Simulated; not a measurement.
# Ir3SmSn, r2SCAN +U: a self-consistent calculation at fixed positions

Program: an electronic-structure code (development build), plane waves with its own PAW datasets. The cell is a known structure type with other elements put in, then strained and with its atoms displaced. It was generated, and needn't be a real material.

## Input

Lengths are in Å, energies in eV and positions fractional. Keys for the starting density, mixing and convergence are left out.

```yaml
crystal:
  lattice:
    - [4.575537, -0.001152, -0.001045]
    - [-0.001152, 4.572346, -0.000648]
    - [-0.001045, -0.000648, 4.569721]
  atoms:
    - { symbol: Ir, position: [0.011094, 0.495091, 0.498695], spin: 1.0 }
    - { symbol: Ir, position: [0.497217, 0.996132, 0.475022], spin: 1.0 }
    - { symbol: Ir, position: [0.509676, 0.479163, 0.033594], spin: 1.0 }
    - { symbol: Sm, position: [0.003199, 0.982558, 0.98395], spin: 5.0 }
    - { symbol: Sn, position: [0.479803, 0.511957, 0.509228] }
kpoints:
  mp_grid: { grid: [4, 4, 4], shift: [0.0, 0.5, 0.5] }
magnetization:
  spin_polarized: true
scf:
  occupations: { method: fermi_dirac }
hamiltonian:
  pseudopotentials: { kind: paw }
  xc: r2scan
  hubbard:
    projectors: all-electron-ortho-atomic
    sites: [{ species: Sm, l: f, u: 7.94, j: 0.59 }]
basis:
  ecutwfc: 500
```

## Result

- Free energy: -50136.2738 eV per cell, -10027.2548 eV per atom (its zero depends on the PAW datasets)
- Energy extrapolated to zero smearing: -50136.2490 eV per cell
- Valence electrons: 81
- k-points at the start of the run: 32
- Spin: collinear
- Total spin moment of the cell: about 5.0 μB

Electrons near each atom are the smooth valence density's integral over a sphere (radii in Å: Ir 1.40, Sm 1.40, Sn 1.40). The spheres may overlap, only waves up to 11 Å⁻¹ are summed, and the values aren't ionic charges. The spin moments are the program's own, from other spheres that don't overlap.

| Atom | Electrons | Spin moment, μB |
|---|---|---|
| Ir 1 | 16.35 | -0.05 |
| Ir 2 | 16.30 | -0.06 |
| Ir 3 | 16.32 | -0.05 |
| Sm 4 | 13.44 | 5.07 |
| Sn 5 | 14.23 | 0.00 |

Eigenvalues of the Hubbard occupation matrices (spin up; spin down):

- Sm 4 4f: 0.01 0.01 1.00 1.00 1.00 1.00 1.00; 0.00 0.00 0.00 0.00 0.00 0.01 0.01

Long-wave Fourier components of the smooth valence density, as its integral over the cell times exp(-iG·r), in electrons:

| h k l | d, Å | Re | Im |
|---|---|---|---|
| 1 0 0 | 4.575 | -12.4 | -1.97 |
| 0 1 0 | 4.572 | -12.4 | 0.26 |
| 0 0 1 | 4.570 | -12.6 | -3.23 |
| 1 -1 0 | 3.235 | 6.60 | -0.30 |
| 1 0 -1 | 3.234 | 6.83 | -1.77 |
| 1 1 0 | 3.233 | 6.93 | 2.00 |
| 0 1 -1 | 3.233 | 7.69 | -2.04 |
| 1 0 1 | 3.233 | 7.18 | 6.80 |
| 0 1 1 | 3.232 | 6.90 | 0.09 |
| 1 -1 -1 | 2.640 | 26.1 | -5.74 |
| 1 -1 1 | 2.640 | 25.5 | -4.23 |
| 1 1 -1 | 2.640 | 25.9 | 0.15 |
| 1 1 1 | 2.639 | 25.8 | 1.61 |
| 2 0 0 | 2.288 | 33.5 | -0.34 |

This state isn't known to be the ground state. An open f shell has many self-consistent states, and a run often ends in a higher one.
